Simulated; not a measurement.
# Au2Se7Cu2, r2SCAN: a self-consistent calculation at fixed positions

Program: an electronic-structure code (development build), plane waves with its own PAW datasets. The cell is a crystal's, with a point defect. It was generated, and needn't be a real material.

## Input

Lengths are in Å, energies in eV and positions fractional. Keys for the starting density, mixing and convergence are left out.

```yaml
crystal:
  lattice:
    - [4.375575, -0.046723, -0.036211]
    - [-0.08058, 7.267302, -0.177272]
    - [-0.544517, -0.187377, 7.917642]
  atoms:
    - { symbol: Au, position: [0.505513, 0.991694, 0.998134] }
    - { symbol: Au, position: [0.489809, 0.480495, 0.99994] }
    - { symbol: Se, position: [0.086649, 0.248408, 0.643198] }
    - { symbol: Se, position: [0.925005, 0.747677, 0.364029] }
    - { symbol: Se, position: [0.383628, 0.998582, 0.700541] }
    - { symbol: Se, position: [0.565317, 0.49119, 0.308619] }
    - { symbol: Se, position: [0.414425, 0.488681, 0.709] }
    - { symbol: Cu, position: [0.982105, 0.255, 0.322975] }
    - { symbol: Cu, position: [0.016659, 0.76354, 0.649369] }
    - { symbol: Se, position: [0.13626, 0.246334, 0.075845] }
    - { symbol: Se, position: [0.859851, 0.7599, 0.945307] }
kpoints:
  mp_grid: { grid: [4, 3, 3], shift: [0.5, 0.0, 0.5] }
magnetization:
  spin_polarized: false
scf:
  occupations: { method: fermi_dirac }
  lower_state_search: "off"
hamiltonian:
  pseudopotentials: { kind: paw }
  xc: r2scan
basis:
  ecutwfc: 500
```

## Result

- Free energy: -77935.0741 eV per cell, -7085.0067 eV per atom (its zero depends on the PAW datasets)
- Energy extrapolated to zero smearing: -77935.0112 eV per cell
- Valence electrons: 188
- k-points at the start of the run: 18
- Spin: not polarised

Electrons near each atom are the smooth valence density's integral over a sphere (radii in Å: Au 1.40, Se 1.40, Cu 1.40). The spheres may overlap, only waves up to 11 Å⁻¹ are summed, and the values aren't ionic charges.

| Atom | Electrons |
|---|---|
| Au 1 | 17.96 |
| Au 2 | 18.10 |
| Se 3 | 15.18 |
| Se 4 | 14.98 |
| Se 5 | 15.20 |
| Se 6 | 15.05 |
| Se 7 | 15.28 |
| Cu 8 | 18.60 |
| Cu 9 | 18.64 |
| Se 10 | 15.33 |
| Se 11 | 15.11 |

Long-wave Fourier components of the smooth valence density, as its integral over the cell times exp(-iG·r), in electrons:

| h k l | d, Å | Re | Im |
|---|---|---|---|
| 0 0 1 | 7.906 | 10.9 | 11.9 |
| 0 1 0 | 7.260 | -12.5 | -2.92 |
| 0 1 -1 | 5.482 | 23.9 | -18.2 |
| 0 1 1 | 5.221 | -13.9 | 11.9 |
| 1 0 0 | 4.362 | 10.0 | -11.0 |
| 0 0 2 | 3.953 | -4.28 | -9.28 |
| 1 0 -1 | 3.951 | -57.6 | 14.4 |
| 1 -1 0 | 3.781 | 41.3 | -7.86 |
| 1 0 1 | 3.699 | -10.2 | -7.96 |
| 1 1 0 | 3.698 | -13.3 | -2.85 |
| 0 2 0 | 3.630 | -17.0 | 12.0 |
| 0 1 -2 | 3.545 | 23.7 | 18.9 |
| 1 1 -1 | 3.473 | 4.59 | 9.59 |
| 1 -1 -1 | 3.468 | -6.29 | 13.1 |

This state isn't known to be the ground state.
